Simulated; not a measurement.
# Ag3Ca3As3, LDA: a self-consistent calculation at fixed positions

Program: an electronic-structure code (development build), plane waves with its own PAW datasets. The cell is strained, with displaced atoms. It was generated, and needn't be a real material.

## Input

Lengths are in Å, energies in eV and positions fractional. Keys for the starting density, mixing and convergence are left out.

```yaml
crystal:
  lattice:
    - [7.35398, 0.129695, -0.024231]
    - [-3.564671, 6.281266, -0.022091]
    - [-0.014363, -0.023412, 4.345993]
  atoms:
    - { symbol: Ag, position: [0.222995, 0.004242, 0.019694] }
    - { symbol: Ag, position: [0.722506, 0.749812, 0.028147] }
    - { symbol: Ag, position: [0.995095, 0.238353, 0.051479] }
    - { symbol: Ca, position: [0.616576, 0.052674, 0.54593] }
    - { symbol: Ca, position: [0.379457, 0.384178, 0.455688] }
    - { symbol: Ca, position: [0.984611, 0.585523, 0.48482] }
    - { symbol: As, position: [0.294382, 0.599266, 0.996978] }
    - { symbol: As, position: [0.675999, 0.349852, 0.010256] }
    - { symbol: As, position: [0.001946, 0.013223, 0.455127] }
kpoints:
  mp_grid: { grid: [3, 3, 4], shift: [0.0, 0.0, 0.0] }
magnetization:
  spin_polarized: false
scf:
  occupations: { method: fermi_dirac }
  lower_state_search: "off"
hamiltonian:
  pseudopotentials: { kind: paw }
  xc: lda
basis:
  ecutwfc: 420
```

## Result

- Free energy: -42019.0473 eV per cell, -4668.7830 eV per atom (its zero depends on the PAW datasets)
- Energy extrapolated to zero smearing: -42019.0409 eV per cell
- Valence electrons: 132
- k-points at the start of the run: 19
- Spin: not polarised

Electrons near each atom are the smooth valence density's integral over a sphere (radii in Å: Ag 1.40, Ca 1.40, As 1.40). The spheres may overlap, only waves up to 11 Å⁻¹ are summed, and the values aren't ionic charges.

| Atom | Electrons |
|---|---|
| Ag 1 | 18.05 |
| Ag 2 | 18.02 |
| Ag 3 | 18.26 |
| Ca 4 | 8.45 |
| Ca 5 | 8.57 |
| Ca 6 | 8.47 |
| As 7 | 14.10 |
| As 8 | 14.11 |
| As 9 | 14.24 |

Long-wave Fourier components of the smooth valence density, as the integral over the cell of the density times exp(-iG·r), in electrons:

| h k l | d, Å | Re | Im |
|---|---|---|---|
| 1 0 0 | 6.460 | 16.9 | 0.04 |
| 0 1 0 | 6.343 | 7.28 | -8.63 |
| 1 -1 0 | 6.265 | 17.6 | 3.50 |
| 0 0 1 | 4.346 | 36.9 | -14.2 |
| 1 1 0 | 3.723 | 12.5 | -11.7 |
| 2 -1 0 | 3.675 | 9.39 | 9.01 |
| 1 0 -1 | 3.624 | -2.21 | 7.11 |
| 1 -2 0 | 3.611 | 14.2 | -18.7 |
| 0 1 -1 | 3.603 | -3.88 | 2.76 |
| 1 0 1 | 3.587 | -3.62 | -8.70 |
| 1 -1 -1 | 3.571 | 0.27 | 11.8 |
| 1 -1 1 | 3.571 | 3.38 | -5.77 |
| 0 1 1 | 3.567 | -10.4 | 0.06 |
| 2 0 0 | 3.230 | -9.92 | -10.1 |

This state isn't known to be the ground state.
